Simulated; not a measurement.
# PrN, r2SCAN: a self-consistent calculation at fixed positions

Program: an electronic-structure code (development build), plane waves with its own PAW datasets. The cell is a known structure type with other elements put in, then strained and with its atoms displaced. It was generated, and needn't be a real material.

## Input

Lengths are in Å, energies in eV and positions fractional. Keys for the starting density, mixing and convergence are left out.

```yaml
crystal:
  lattice:
    - [0.040383, 2.458252, 2.411837]
    - [2.523547, -0.026066, 2.478286]
    - [2.482223, 2.483376, 0.015258]
  atoms:
    - { symbol: Pr, position: [0.007255, 0.993972, 0.944764] }
    - { symbol: "N", position: [0.510667, 0.508444, 0.494035] }
kpoints:
  mp_grid: { grid: [6, 6, 6], shift: [0.0, 0.5, 0.0] }
magnetization:
  spin_polarized: true
scf:
  occupations: { method: fermi_dirac, width: 0.0151 }
hamiltonian:
  pseudopotentials: { kind: paw }
  xc: r2scan
basis:
  ecutwfc: 500
```

## Result

- Free energy: -7336.5013 eV per cell, -3668.2507 eV per atom (its zero depends on the PAW datasets)
- Energy extrapolated to zero smearing: -7336.5009 eV per cell
- Valence electrons: 18
- k-points at the start of the run: 108
- Spin: collinear
- Total spin moment of the cell: about 2.0 μB

Electrons near each atom are the smooth valence density's integral over a sphere (radii in Å: Pr 1.40, N 1.02). The spheres may overlap, only waves up to 11 Å⁻¹ are summed, and the values aren't ionic charges. The spin moments are the program's own, from other spheres that don't overlap.

| Atom | Electrons | Spin moment, μB |
|---|---|---|
| Pr 1 | 10.67 | 1.79 |
| N 2 | 4.94 | -0.10 |

Long-wave Fourier components of the smooth valence density, as the integral over the cell of the density times exp(-iG·r), in electrons:

| h k l | d, Å | Re | Im |
|---|---|---|---|
| 0 1 0 | 2.901 | 1.95 | 0.39 |
| 1 1 1 | 2.860 | 1.56 | 2.05 |
| 0 0 1 | 2.837 | 1.50 | 1.65 |
| 1 0 0 | 2.798 | 1.74 | -0.01 |
| 1 0 1 | 2.483 | 6.88 | 1.12 |
| 0 1 1 | 2.482 | 6.77 | 1.47 |
| 1 1 0 | 2.436 | 6.82 | -0.39 |
| 1 2 1 | 1.768 | 2.98 | 0.33 |
| 0 1 -1 | 1.757 | 2.94 | -0.57 |
| 1 1 2 | 1.756 | 2.65 | 0.83 |
| 1 -1 0 | 1.755 | 2.98 | -0.14 |
| 2 1 1 | 1.721 | 2.70 | 0.15 |
| 1 0 -1 | 1.710 | 2.59 | -0.63 |
| 0 2 1 | 1.511 | -0.44 | 0.37 |

This state isn't known to be the ground state. An open f shell has many self-consistent states, and a run often ends in a higher one.
